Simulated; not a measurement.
# F10La3Re2, r2SCAN: a self-consistent calculation at fixed positions

Program: an electronic-structure code (development build), plane waves with its own PAW datasets. The cell is a known structure type with other elements put in, then strained and with its atoms displaced. It was generated, and needn't be a real material.

## Input

Lengths are in Å, energies in eV and positions fractional. Keys for the starting density, mixing and convergence are left out.

```yaml
crystal:
  lattice:
    - [3.613233, 3.838882, 0.055893]
    - [4.179168, -4.407336, 0.126114]
    - [2.866342, -0.162538, -6.699423]
  atoms:
    - { symbol: F, position: [0.676424, 0.660214, 0.53876] }
    - { symbol: F, position: [0.328811, 0.327841, 0.457629] }
    - { symbol: F, position: [0.908703, 0.901818, 0.703512] }
    - { symbol: F, position: [0.100899, 0.082755, 0.281228] }
    - { symbol: La, position: [0.24325, 0.733563, 0.499205] }
    - { symbol: La, position: [0.725307, 0.250813, 0.495177] }
    - { symbol: F, position: [0.397344, 0.877008, 0.795954] }
    - { symbol: F, position: [0.116638, 0.595237, 0.230845] }
    - { symbol: F, position: [0.597034, 0.134273, 0.214595] }
    - { symbol: F, position: [0.867607, 0.415138, 0.77069] }
    - { symbol: La, position: [0.98414, 0.987551, 0.006958] }
    - { symbol: Re, position: [0.624942, 0.633924, 0.827382] }
    - { symbol: Re, position: [0.351226, 0.369658, 0.179731] }
    - { symbol: F, position: [0.658553, 0.643557, 0.097709] }
    - { symbol: F, position: [0.326369, 0.350505, 0.903863] }
kpoints:
  mp_grid: { grid: [4, 3, 3], shift: [0.0, 0.0, 0.0] }
magnetization:
  spin_polarized: false
scf:
  occupations: { method: cold, width: 0.0109 }
  lower_state_search: "off"
hamiltonian:
  pseudopotentials: { kind: paw }
  xc: r2scan
basis:
  ecutwfc: 500
```

## Result

- Free energy: -48658.1508 eV per cell, -3243.8767 eV per atom (its zero depends on the PAW datasets)
- Energy extrapolated to zero smearing: -48658.1508 eV per cell
- Valence electrons: 133
- k-points at the start of the run: 19
- Spin: not polarised

Electrons near each atom are the smooth valence density's integral over a sphere (radii in Å: F 0.96, La 1.40, Re 1.40). The spheres may overlap, only waves up to 11 Å⁻¹ are summed, and the values aren't ionic charges.

| Atom | Electrons |
|---|---|
| F 1 | 6.80 |
| F 2 | 6.86 |
| F 3 | 6.83 |
| F 4 | 6.83 |
| La 5 | 8.24 |
| La 6 | 8.27 |
| F 7 | 6.81 |
| F 8 | 6.82 |
| F 9 | 6.80 |
| F 10 | 6.80 |
| La 11 | 8.16 |
| Re 12 | 14.39 |
| Re 13 | 14.45 |
| F 14 | 6.82 |
| F 15 | 6.79 |

Long-wave Fourier components of the smooth valence density, as its integral over the cell times exp(-iG·r), in electrons:

| h k l | d, Å | Re | Im |
|---|---|---|---|
| 0 0 1 | 6.764 | 3.05 | -1.38 |
| 0 1 0 | 5.803 | -15.5 | 0.95 |
| 0 1 1 | 5.217 | -22.9 | 0.60 |
| 1 0 0 | 5.070 | -12.3 | -0.79 |
| 1 0 1 | 4.710 | -23.3 | -1.27 |
| 1 -1 0 | 4.091 | 27.4 | -1.50 |
| 0 1 -1 | 3.882 | 17.5 | 0.92 |
| 1 1 1 | 3.812 | 20.8 | -1.89 |
| 1 0 -1 | 3.617 | 14.6 | 0.49 |
| 1 1 0 | 3.593 | 2.66 | 1.93 |
| 1 -1 1 | 3.520 | 14.8 | 1.91 |
| 1 -1 -1 | 3.482 | 14.9 | 2.51 |
| 0 0 2 | 3.382 | -13.8 | 0.46 |
| 0 1 2 | 3.381 | 1.51 | 0.00 |

This state isn't known to be the ground state.
